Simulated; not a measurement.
# Si4Yb2Rh4NiNaH3, PBE: a self-consistent calculation at fixed positions

Program: an electronic-structure code (development build), plane waves with its own PAW datasets. The cell is a stack of two films. It was generated, and needn't be a real material.

## Input

Lengths are in Å, energies in eV and positions fractional. Keys for the starting density, mixing and convergence are left out.

```yaml
crystal:
  lattice:
    - [3.701471, -0.009131, -0.002755]
    - [-0.009131, 3.666519, -0.000479]
    - [-0.0114, -0.001981, 15.145647]
  atoms:
    - { symbol: Si, position: [0.962185, 0.214027, 0.144572] }
    - { symbol: Si, position: [0.441759, 0.727083, 0.510125] }
    - { symbol: Si, position: [0.427505, 0.733893, 0.324771] }
    - { symbol: Si, position: [0.969366, 0.247554, 0.693352] }
    - { symbol: Yb, position: [0.430381, 0.681703, 0.047017] }
    - { symbol: Yb, position: [0.941836, 0.25079, 0.404679] }
    - { symbol: Rh, position: [0.457287, 0.249626, 0.219426] }
    - { symbol: Rh, position: [0.911274, 0.766196, 0.601726] }
    - { symbol: Rh, position: [0.899556, 0.728843, 0.226327] }
    - { symbol: Rh, position: [0.404025, 0.202953, 0.602093] }
    - { symbol: Ni, position: [0.081213, 0.854127, 0.914299] }
    - { symbol: Na, position: [0.519496, 0.33417, 0.823547] }
    - { symbol: H, position: [0.026949, 0.865839, 0.827054] }
    - { symbol: H, position: [0.523157, 0.849234, 0.91617] }
    - { symbol: H, position: [0.016856, 0.430748, 0.919656] }
kpoints:
  mp_grid: { grid: [5, 5, 2], shift: [0.5, 0.0, 0.5] }
magnetization:
  spin_polarized: false
scf:
  occupations: { method: fermi_dirac }
  lower_state_search: "off"
hamiltonian:
  pseudopotentials: { kind: paw }
  xc: pbe
basis:
  ecutwfc: 420
```

## Result

- Free energy: -63121.3521 eV per cell, -4208.0901 eV per atom (its zero depends on the PAW datasets)
- Energy extrapolated to zero smearing: -63121.1874 eV per cell
- Valence electrons: 162
- k-points at the start of the run: 25
- Spin: not polarised

Electrons near each atom are the smooth valence density's integral over a sphere (radii in Å: Si 1.40, Yb 1.40, Rh 1.40, Ni 1.38, Na 1.40, H 0.66). The spheres may overlap, only waves up to 11 Å⁻¹ are summed, and the values aren't ionic charges.

| Atom | Electrons |
|---|---|
| Si 1 | 4.69 |
| Si 2 | 4.11 |
| Si 3 | 3.91 |
| Si 4 | 4.05 |
| Yb 5 | 22.18 |
| Yb 6 | 22.16 |
| Rh 7 | 17.08 |
| Rh 8 | 16.96 |
| Rh 9 | 17.06 |
| Rh 10 | 17.00 |
| Ni 11 | 18.19 |
| Na 12 | 8.45 |
| H 13 | 0.79 |
| H 14 | 0.68 |
| H 15 | 0.65 |

Long-wave Fourier components of the smooth valence density, as its integral over the cell times exp(-iG·r), in electrons:

| h k l | d, Å | Re | Im |
|---|---|---|---|
| 0 0 1 | 15.146 | -1.14 | -16.8 |
| 0 0 2 | 7.573 | 7.47 | -11.2 |
| 0 0 3 | 5.048 | 3.98 | 30.9 |
| 0 0 4 | 3.786 | -19.7 | 4.04 |
| 1 0 0 | 3.701 | 5.75 | -4.84 |
| 0 1 0 | 3.667 | 1.21 | 5.21 |
| 1 0 -1 | 3.597 | -27.9 | -16.2 |
| 1 0 1 | 3.594 | -11.7 | -17.1 |
| 0 1 -1 | 3.564 | 0.69 | 26.4 |
| 0 1 1 | 3.563 | -9.82 | 42.9 |
| 1 0 -2 | 3.327 | 5.13 | -39.9 |
| 1 0 2 | 3.324 | -0.85 | 16.3 |
| 0 1 -2 | 3.300 | -13.0 | 12.7 |
| 0 1 2 | 3.300 | 17.5 | 22.0 |

This state isn't known to be the ground state.
